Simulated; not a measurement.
# HgRu2Cl2, PBEsol: a self-consistent calculation at fixed positions

Program: an electronic-structure code (development build), plane waves with its own PAW datasets. The cell is a known structure type with other elements put in, at an estimated volume. It was generated, and needn't be a real material.

## Input

Lengths are in Å, energies in eV and positions fractional. Keys for the starting density, mixing and convergence are left out.

```yaml
crystal:
  lattice:
    - [4.24183202, 4.24183202, 0.0]
    - [4.24183202, -4.24183202, 0.0]
    - [0.0, 0.0, -4.24183202]
  atoms:
    - { symbol: Hg, position: [0.0, 0.0, 0.0] }
    - { symbol: Ru, position: [0.25, 0.75, 0.0], spin: 2, spin_axis: [-0.7091, -0.17151, -0.68393] }
    - { symbol: Ru, position: [0.75, 0.25, 0.0], spin: 2, spin_axis: [0.93888, -0.23146, -0.25481] }
    - { symbol: Cl, position: [0.25, 0.25, 0.5] }
    - { symbol: Cl, position: [0.75, 0.75, 0.5] }
kpoints:
  mp_grid: { grid: [3, 3, 4], shift: [0.0, 0.0, 0.5] }
magnetization:
  noncollinear: true
  spin_orbit: false
scf:
  occupations: { method: fermi_dirac }
hamiltonian:
  pseudopotentials: { kind: paw }
  xc: pbesol
basis:
  ecutwfc: 420
```

## Result

- Free energy: -27409.5030 eV per cell, -5481.9006 eV per atom (its zero depends on the PAW datasets)
- Energy extrapolated to zero smearing: -27409.4264 eV per cell
- Valence electrons: 66
- k-points at the start of the run: 8
- Spin: spinor wavefunctions
- Total spin moment of the cell: about (1.2, -2.0, -4.8) μB

Electrons near each atom are the smooth valence density's integral over a sphere (radii in Å: Hg 1.40, Ru 1.40, Cl 1.28). The spheres may overlap, only waves up to 11 Å⁻¹ are summed, and the values aren't ionic charges. The spin moments are the program's own, under a smooth weight round each atom that overlaps its neighbours', so an atom can show some of a neighbour's spin and they needn't add up to the total.

| Atom | Electrons | Spin moment (x, y, z), μB |
|---|---|---|
| Hg 1 | 19.52 | 0.06, -0.10, -0.24 |
| Ru 2 | 14.99 | 0.41, -0.74, -1.72 |
| Ru 3 | 14.99 | 0.43, -0.74, -1.72 |
| Cl 4 | 6.06 | 0.01, -0.01, -0.02 |
| Cl 5 | 6.06 | 0.01, -0.01, -0.02 |

Long-wave Fourier components of the smooth valence density, as its integral over the cell times exp(-iG·r), in electrons:

| h k l | d, Å | Re | Im |
|---|---|---|---|
| 0 1 0 | 5.999 | 17.6 | 0.00 |
| 1 0 0 | 5.999 | 17.6 | 0.00 |
| 0 0 1 | 4.242 | 29.7 | 0.00 |
| 1 1 0 | 4.242 | 29.7 | 0.00 |
| 1 -1 0 | 4.242 | 1.50 | 0.00 |
| 0 1 1 | 3.463 | 14.0 | 0.00 |
| 0 1 -1 | 3.463 | 14.0 | 0.00 |
| 1 0 1 | 3.463 | 14.0 | 0.00 |
| 1 0 -1 | 3.463 | 14.0 | 0.00 |
| 0 2 0 | 2.999 | -13.7 | 0.00 |
| 1 1 1 | 2.999 | 38.8 | 0.00 |
| 1 1 -1 | 2.999 | 38.8 | 0.00 |
| 1 -1 1 | 2.999 | -13.7 | 0.00 |
| 1 -1 -1 | 2.999 | -13.7 | 0.00 |

This state isn't known to be the ground state.
